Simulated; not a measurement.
# Ge2Au2Y2, PBE: a self-consistent calculation at fixed positions

Program: an electronic-structure code (development build), plane waves with its own PAW datasets. The cell is strained, with displaced atoms. It was generated, and needn't be a real material.

## Input

Lengths are in Å, energies in eV and positions fractional. Keys for the starting density, mixing and convergence are left out.

```yaml
crystal:
  lattice:
    - [2.249878, 3.896865, -0.013284]
    - [-2.261013, 3.903294, -0.008838]
    - [-0.007368, -0.021167, 7.401428]
  atoms:
    - { symbol: Ge, position: [0.350239, 0.312903, 0.82976] }
    - { symbol: Ge, position: [0.691587, 0.651451, 0.320401] }
    - { symbol: Au, position: [0.323743, 0.33521, 0.253317] }
    - { symbol: Au, position: [0.659848, 0.670478, 0.747834] }
    - { symbol: "Y", position: [0.980443, 0.032162, 0.024604] }
    - { symbol: "Y", position: [0.986153, 0.004515, 0.52213] }
kpoints:
  mp_grid: { grid: [5, 5, 3], shift: [0.5, 0.0, 0.0] }
magnetization:
  spin_polarized: false
scf:
  occupations: { method: fermi_dirac }
  lower_state_search: "off"
hamiltonian:
  pseudopotentials: { kind: paw }
  xc: pbe
basis:
  ecutwfc: 420
```

## Result

- Free energy: -42590.8753 eV per cell, -7098.4792 eV per atom (its zero depends on the PAW datasets)
- Energy extrapolated to zero smearing: -42590.8594 eV per cell
- Valence electrons: 88
- k-points at the start of the run: 38
- Spin: not polarised

Electrons near each atom are the smooth valence density's integral over a sphere (radii in Å: Ge 1.40, Au 1.40, Y 1.40). The spheres may overlap, only waves up to 11 Å⁻¹ are summed, and the values aren't ionic charges.

| Atom | Electrons |
|---|---|
| Ge 1 | 13.00 |
| Ge 2 | 13.02 |
| Au 3 | 17.97 |
| Au 4 | 17.94 |
| Y 5 | 8.83 |
| Y 6 | 8.81 |

Long-wave Fourier components of the smooth valence density, as the integral over the cell of the density times exp(-iG·r), in electrons:

| h k l | d, Å | Re | Im |
|---|---|---|---|
| 0 0 1 | 7.401 | 0.06 | -0.48 |
| 0 1 0 | 3.910 | -11.3 | -2.52 |
| 1 0 0 | 3.900 | -11.0 | 2.10 |
| 1 1 0 | 3.900 | -12.9 | -0.41 |
| 0 0 2 | 3.701 | -27.6 | 13.9 |
| 0 1 -1 | 3.459 | 7.58 | -11.6 |
| 1 1 -1 | 3.458 | -6.59 | 6.03 |
| 1 0 -1 | 3.457 | 5.34 | -4.69 |
| 0 1 1 | 3.455 | -6.02 | -7.01 |
| 1 0 1 | 3.444 | -7.68 | -11.2 |
| 1 1 1 | 3.442 | 6.71 | 8.25 |
| 1 1 -2 | 2.692 | 26.4 | 11.5 |
| 1 0 -2 | 2.691 | 23.3 | 9.72 |
| 0 1 -2 | 2.689 | 22.5 | 8.33 |

This state isn't known to be the ground state.
